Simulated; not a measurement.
# Al2HgSe4, a composed functional: a self-consistent calculation at fixed positions

Program: an electronic-structure code (development build), plane waves with its own PAW datasets. The cell matches entry 1537368 of the Crystallography Open Database, at 1.036 times its volume per atom.

## Input

Lengths are in Å, energies in eV and positions fractional. Keys for the starting density, mixing and convergence are left out.

```yaml
crystal:
  lattice:
    - [0.0, 5.775404, 0.0]
    - [5.775404, 0.0, 0.0]
    - [2.887702, 2.887702, -5.433413]
  atoms:
    - { symbol: Al, position: [0.75, 0.25, 0.5] }
    - { symbol: Hg, position: [0.0, 0.0, 0.0] }
    - { symbol: Se, position: [0.403, 0.413, 0.724] }
    - { symbol: Se, position: [0.587, 0.127, 0.276] }
    - { symbol: Se, position: [0.873, 0.863, 0.724] }
    - { symbol: Se, position: [0.137, 0.597, 0.276] }
    - { symbol: Al, position: [0.5, 0.5, 0.0] }
kpoints:
  mp_grid: { grid: [2, 2, 2], shift: [0, 0, 0] }
magnetization:
  spin_polarized: false
scf:
  occupations: { method: fermi_dirac, width: 0.0158 }
hamiltonian:
  pseudopotentials: { kind: paw }
  xc:
    exchange: pbe
    correlation: pbe
    exx: [{ coeff: 0.381, omega: 0.506 }, { coeff: 0.061 }]
basis:
  ecutwfc: 420
```

## Result

The hybrid ran on the mesh above. Its free energy and density were then corrected to a 4×4×4 mesh, by adding the change that a PBE run showed between the two meshes.

- Free energy: -36784.2719 eV per cell, -5254.8960 eV per atom (its zero depends on the PAW datasets)
- Valence electrons: 90
- k-points at the start of the run: 4
- Spin: not polarised

Electrons near each atom are the smooth valence density's integral over a sphere (radii in Å: Al 1.40, Hg 1.40, Se 1.40). The spheres may overlap, only waves up to 11 Å⁻¹ are summed, and the values aren't ionic charges.

| Atom | Electrons |
|---|---|
| Al 1 | 2.18 |
| Hg 2 | 18.58 |
| Se 3 | 15.15 |
| Se 4 | 15.15 |
| Se 5 | 15.15 |
| Se 6 | 15.15 |
| Al 7 | 2.23 |

Long-wave Fourier components of the smooth valence density, as its integral over the cell times exp(-iG·r), in electrons:

| h k l | d, Å | Re | Im |
|---|---|---|---|
| 0 0 1 | 5.433 | 7.86 | 0.00 |
| 0 1 0 | 5.100 | 10.6 | -0.22 |
| 0 1 1 | 5.100 | 10.6 | 0.22 |
| 1 0 0 | 5.100 | 10.6 | 0.22 |
| 1 0 1 | 5.100 | 10.6 | -0.22 |
| 1 1 1 | 4.084 | 15.9 | 0.00 |
| 1 -1 0 | 4.084 | 15.9 | 0.00 |
| 1 1 0 | 3.264 | 14.5 | 44.7 |
| 1 1 2 | 3.264 | 14.5 | -44.7 |
| 1 -1 1 | 3.264 | 14.5 | 44.7 |
| 1 -1 -1 | 3.264 | 14.5 | -44.7 |
| 0 1 2 | 3.069 | 17.0 | -1.04 |
| 0 1 -1 | 3.069 | 17.0 | 1.04 |
| 1 0 2 | 3.069 | 17.0 | 1.04 |

This state isn't known to be the ground state.
